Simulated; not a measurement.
# N8Si6, a composed functional: a self-consistent calculation at fixed positions

Program: an electronic-structure code (development build), plane waves with its own PAW datasets. The cell matches entry 1001246 of the Crystallography Open Database, at 1.022 times its volume per atom.

## Input

Lengths are in Å, energies in eV and positions fractional. Keys for the starting density, mixing and convergence are left out.

```yaml
crystal:
  lattice:
    - [7.67219381, 0.0, 0.0]
    - [-3.8360969, 6.64431927, 0.0]
    - [0.0, 0.0, 2.93451089]
  atoms:
    - { symbol: "N", position: [0.3333, 0.6667, 0.25] }
    - { symbol: "N", position: [0.6666, 0.3333, 0.75] }
    - { symbol: "N", position: [0.3359, 0.0328, 0.25] }
    - { symbol: "N", position: [0.3031, 0.3359, 0.75] }
    - { symbol: "N", position: [0.9672, 0.3031, 0.25] }
    - { symbol: "N", position: [0.6641, 0.9672, 0.75] }
    - { symbol: "N", position: [0.6969, 0.6641, 0.25] }
    - { symbol: "N", position: [0.0328, 0.6969, 0.75] }
    - { symbol: Si, position: [0.1784, 0.7749, 0.25] }
    - { symbol: Si, position: [0.4035, 0.1784, 0.75] }
    - { symbol: Si, position: [0.2251, 0.4035, 0.25] }
    - { symbol: Si, position: [0.8216, 0.2251, 0.75] }
    - { symbol: Si, position: [0.5965, 0.8216, 0.25] }
    - { symbol: Si, position: [0.7749, 0.5965, 0.75] }
kpoints:
  mp_grid: { grid: [3, 3, 6], shift: [0.0, 0.0, 0.5] }
magnetization:
  spin_polarized: false
scf:
  occupations: { method: methfessel_paxton, width: 0.0853 }
  lower_state_search: "off"
hamiltonian:
  pseudopotentials: { kind: paw }
  xc:
    exchange: { pbe: { weight: 1.0, kappa: 0.893, mu: 0.2283 } }
    correlation: pbe
basis:
  ecutwfc: 420
```

## Result

- Free energy: -6920.6104 eV per cell, -494.3293 eV per atom (its zero depends on the PAW datasets)
- Energy extrapolated to zero smearing: -6920.6104 eV per cell
- Valence electrons: 64
- k-points at the start of the run: 15
- Spin: not polarised

Electrons near each atom are the smooth valence density's integral over a sphere (radii in Å: N 1.02, Si 1.40). The spheres may overlap, only waves up to 11 Å⁻¹ are summed, and the values aren't ionic charges.

| Atom | Electrons |
|---|---|
| N 1 | 5.31 |
| N 2 | 5.31 |
| N 3 | 5.32 |
| N 4 | 5.32 |
| N 5 | 5.32 |
| N 6 | 5.32 |
| N 7 | 5.32 |
| N 8 | 5.32 |
| Si 9 | 5.49 |
| Si 10 | 5.49 |
| Si 11 | 5.49 |
| Si 12 | 5.49 |
| Si 13 | 5.49 |
| Si 14 | 5.49 |

Long-wave Fourier components of the smooth valence density, as its integral over the cell times exp(-iG·r), in electrons:

| h k l | d, Å | Re | Im |
|---|---|---|---|
| 0 1 0 | 6.644 | -4.79 | 0.00 |
| 1 0 0 | 6.644 | -4.79 | 0.00 |
| 1 -1 0 | 6.644 | -4.79 | 0.00 |
| 1 1 0 | 3.836 | -5.47 | 0.00 |
| 1 -2 0 | 3.836 | -5.47 | 0.00 |
| 2 -1 0 | 3.836 | -5.47 | 0.01 |
| 0 2 0 | 3.322 | -9.38 | 0.00 |
| 2 0 0 | 3.322 | -9.37 | 0.00 |
| 2 -2 0 | 3.322 | -9.37 | 0.00 |
| 0 1 1 | 2.684 | 5.47 | 0.00 |
| 0 1 -1 | 2.684 | -5.47 | 0.00 |
| 1 0 1 | 2.684 | -5.47 | 0.00 |
| 1 0 -1 | 2.684 | 5.47 | 0.00 |
| 1 -1 1 | 2.684 | 5.47 | 0.00 |

This state isn't known to be the ground state.
